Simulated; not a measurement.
# Ni2F4, revPBE0: a self-consistent calculation at fixed positions

Program: an electronic-structure code (development build), plane waves with its own PAW datasets. The cell is a known structure type with other elements put in, then strained and with its atoms displaced. It was generated, and needn't be a real material.

## Input

Lengths are in Å, energies in eV and positions fractional. Keys for the starting density, mixing and convergence are left out.

```yaml
crystal:
  lattice:
    - [3.253842, -0.014281, -0.112658]
    - [-0.019719, 4.484779, 0.005742]
    - [0.373273, 0.003445, 4.065372]
  atoms:
    - { symbol: Ni, position: [0.972811, 0.02745, 0.946649], spin: 2.0 }
    - { symbol: Ni, position: [0.559705, 0.515708, 0.524766], spin: -2.0 }
    - { symbol: F, position: [0.980803, 0.311416, 0.35303] }
    - { symbol: F, position: [0.503306, 0.79985, 0.211886] }
    - { symbol: F, position: [0.110868, 0.748826, 0.671785] }
    - { symbol: F, position: [0.476251, 0.224193, 0.824073] }
kpoints:
  mp_grid: { grid: [6, 4, 5], shift: [0, 0, 0] }
magnetization:
  spin_polarized: true
scf:
  occupations: { method: fermi_dirac }
hamiltonian:
  pseudopotentials: { kind: paw }
  xc: revpbe0
basis:
  ecutwfc: 420
```

## Result

- Free energy: -14919.4849 eV per cell, -2486.5808 eV per atom (its zero depends on the PAW datasets)
- Energy extrapolated to zero smearing: -14919.4849 eV per cell
- Valence electrons: 64
- k-points at the start of the run: 62
- Spin: collinear
- Total spin moment of the cell: about 0.0 μB

Electrons near each atom are the smooth valence density's integral over a sphere (radii in Å: Ni 1.38, F 0.96). The spheres may overlap, only waves up to 11 Å⁻¹ are summed, and the values aren't ionic charges. The spin moments are the program's own, from other spheres that don't overlap.

| Atom | Electrons | Spin moment, μB |
|---|---|---|
| Ni 1 | 18.08 | 1.66 |
| Ni 2 | 18.63 | -1.66 |
| F 3 | 6.85 | -0.04 |
| F 4 | 6.82 | 0.01 |
| F 5 | 6.91 | -0.01 |
| F 6 | 6.89 | 0.03 |

Long-wave Fourier components of the smooth valence density, as its integral over the cell times exp(-iG·r), in electrons:

| h k l | d, Å | Re | Im |
|---|---|---|---|
| 0 1 0 | 4.485 | 0.38 | -0.84 |
| 0 0 1 | 4.076 | -3.10 | 7.21 |
| 1 0 0 | 3.250 | -0.56 | 3.75 |
| 0 1 1 | 3.020 | 29.3 | -1.12 |
| 0 1 -1 | 3.013 | 26.1 | -7.22 |
| 1 -1 0 | 2.643 | 16.7 | 1.18 |
| 1 1 0 | 2.621 | 22.4 | -6.72 |
| 1 0 1 | 2.615 | 17.6 | 0.44 |
| 1 0 -1 | 2.474 | 11.8 | -3.71 |
| 1 -1 1 | 2.265 | 15.4 | 10.7 |
| 1 1 1 | 2.253 | -14.7 | 16.2 |
| 0 2 0 | 2.242 | 6.37 | -1.86 |
| 1 -1 -1 | 2.173 | -11.6 | -0.62 |
| 1 1 -1 | 2.159 | 12.4 | -1.90 |

This state isn't known to be the ground state.
